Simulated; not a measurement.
# NaRh4As3, revPBE: a self-consistent calculation at fixed positions

Program: an electronic-structure code (development build), plane waves with its own PAW datasets. The cell is a known structure type with other elements put in, then strained and with its atoms displaced. It was generated, and needn't be a real material.

## Input

Lengths are in Å, energies in eV and positions fractional. Keys for the starting density, mixing and convergence are left out.

```yaml
crystal:
  lattice:
    - [2.048738, 3.53617, -0.057929]
    - [-1.980378, 3.496703, 0.037513]
    - [-0.27352, -2.375257, 10.789444]
  atoms:
    - { symbol: Na, position: [0.489157, 0.517437, 0.507026] }
    - { symbol: Rh, position: [0.09688, 0.094208, 0.278835] }
    - { symbol: Rh, position: [0.902751, 0.907512, 0.725468] }
    - { symbol: Rh, position: [0.280555, 0.329991, 0.900331] }
    - { symbol: Rh, position: [0.733455, 0.687618, 0.102647] }
    - { symbol: As, position: [0.239453, 0.216165, 0.678682] }
    - { symbol: As, position: [0.786432, 0.7676, 0.324924] }
    - { symbol: As, position: [0.017015, 0.007104, 0.998038] }
kpoints:
  mp_grid: { grid: [5, 5, 2], shift: [0.5, 0.5, 0.0] }
magnetization:
  spin_polarized: false
scf:
  occupations: { method: fermi_dirac, width: 0.0141 }
  lower_state_search: "off"
hamiltonian:
  pseudopotentials: { kind: paw }
  xc: revpbe
basis:
  ecutwfc: 420
```

## Result

- Free energy: -41704.6173 eV per cell, -5213.0772 eV per atom (its zero depends on the PAW datasets)
- Energy extrapolated to zero smearing: -41704.6158 eV per cell
- Valence electrons: 122
- k-points at the start of the run: 26
- Spin: not polarised

Electrons near each atom are the smooth valence density's integral over a sphere (radii in Å: Na 1.40, Rh 1.40, As 1.40). The spheres may overlap, only waves up to 11 Å⁻¹ are summed, and the values aren't ionic charges.

| Atom | Electrons |
|---|---|
| Na 1 | 8.31 |
| Rh 2 | 16.32 |
| Rh 3 | 16.34 |
| Rh 4 | 16.24 |
| Rh 5 | 16.20 |
| As 6 | 14.46 |
| As 7 | 14.44 |
| As 8 | 14.18 |

Long-wave Fourier components of the smooth valence density, as its integral over the cell times exp(-iG·r), in electrons:

| h k l | d, Å | Re | Im |
|---|---|---|---|
| 0 0 1 | 10.774 | 13.8 | 0.53 |
| 0 0 2 | 5.387 | -13.8 | 0.56 |
| 0 0 3 | 3.591 | 29.6 | 0.35 |
| 1 1 -1 | 3.497 | 19.6 | -0.94 |
| 1 0 0 | 3.486 | 23.1 | -1.72 |
| 1 0 -1 | 3.474 | -9.56 | 1.68 |
| 0 1 0 | 3.459 | 16.9 | 0.92 |
| 1 1 0 | 3.432 | -13.9 | 0.61 |
| 0 1 -1 | 3.362 | -14.0 | -1.32 |
| 1 1 -2 | 3.230 | 26.0 | -2.51 |
| 0 1 1 | 3.229 | 22.8 | -0.69 |
| 1 0 1 | 3.179 | 28.8 | -2.75 |
| 1 0 -2 | 3.151 | -25.5 | -3.33 |
| 1 1 1 | 3.082 | -25.6 | 1.31 |

This state isn't known to be the ground state.
